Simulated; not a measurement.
# BePd, PBE0: a self-consistent calculation at fixed positions

Program: an electronic-structure code (development build), plane waves with its own PAW datasets. The cell is strained, with displaced atoms. It was generated, and needn't be a real material.

## Input

Lengths are in Å, energies in eV and positions fractional. Keys for the starting density, mixing and convergence are left out.

```yaml
crystal:
  lattice:
    - [2.908845, -0.035075, 0.027232]
    - [-0.035075, 2.941194, -0.008537]
    - [0.027232, -0.008537, 2.872936]
  atoms:
    - { symbol: Be, position: [0.01345, 0.960655, 0.007059] }
    - { symbol: Pd, position: [0.50493, 0.362501, 0.551995], spin: 1.0 }
kpoints:
  mp_grid: { grid: [4, 4, 4], shift: [0, 0, 0] }
magnetization:
  spin_polarized: true
scf:
  occupations: { method: gaussian, width: 0.0109 }
  lower_state_search: full
hamiltonian:
  pseudopotentials: { kind: paw }
  xc: pbe0
basis:
  ecutwfc: 420
```

## Result

The hybrid ran on the mesh above. Its free energy and density were then corrected to a 6×6×6 mesh, by adding the change that a PBE run showed between the two meshes.

- Free energy: -7068.6547 eV per cell, -3534.3274 eV per atom (its zero depends on the PAW datasets)
- Valence electrons: 20
- Spin: collinear
- Total spin moment of the cell: about 0.1 μB

Electrons near each atom are the smooth valence density's integral over a sphere (radii in Å: Be 1.31, Pd 1.40). The spheres may overlap, only waves up to 11 Å⁻¹ are summed, and the values aren't ionic charges. The spin moments are the program's own, from other spheres that don't overlap.

| Atom | Electrons | Spin moment, μB |
|---|---|---|
| Be 1 | 2.00 | 0.03 |
| Pd 2 | 17.48 | 0.21 |

Long-wave Fourier components of the smooth valence density, as its integral over the cell times exp(-iG·r), in electrons:

| h k l | d, Å | Re | Im |
|---|---|---|---|
| 0 1 0 | 2.941 | -6.93 | -8.65 |
| 1 0 0 | 2.908 | -10.9 | 0.30 |
| 0 0 1 | 2.873 | -10.2 | 3.61 |
| 1 -1 0 | 2.093 | 4.97 | -6.14 |
| 1 0 1 | 2.063 | 7.24 | -2.69 |
| 0 1 -1 | 2.061 | 2.88 | 7.11 |
| 0 1 1 | 2.049 | 6.59 | 3.90 |
| 1 1 0 | 2.043 | 5.15 | 5.62 |
| 1 0 -1 | 2.025 | 7.18 | 2.17 |
| 1 -1 1 | 1.706 | -1.96 | 5.31 |
| 1 -1 -1 | 1.678 | -4.64 | 2.94 |
| 1 1 1 | 1.672 | -4.78 | -2.64 |
| 1 1 -1 | 1.658 | -2.19 | -4.89 |
| 0 2 0 | 1.470 | -0.66 | 3.91 |

This state isn't known to be the ground state.
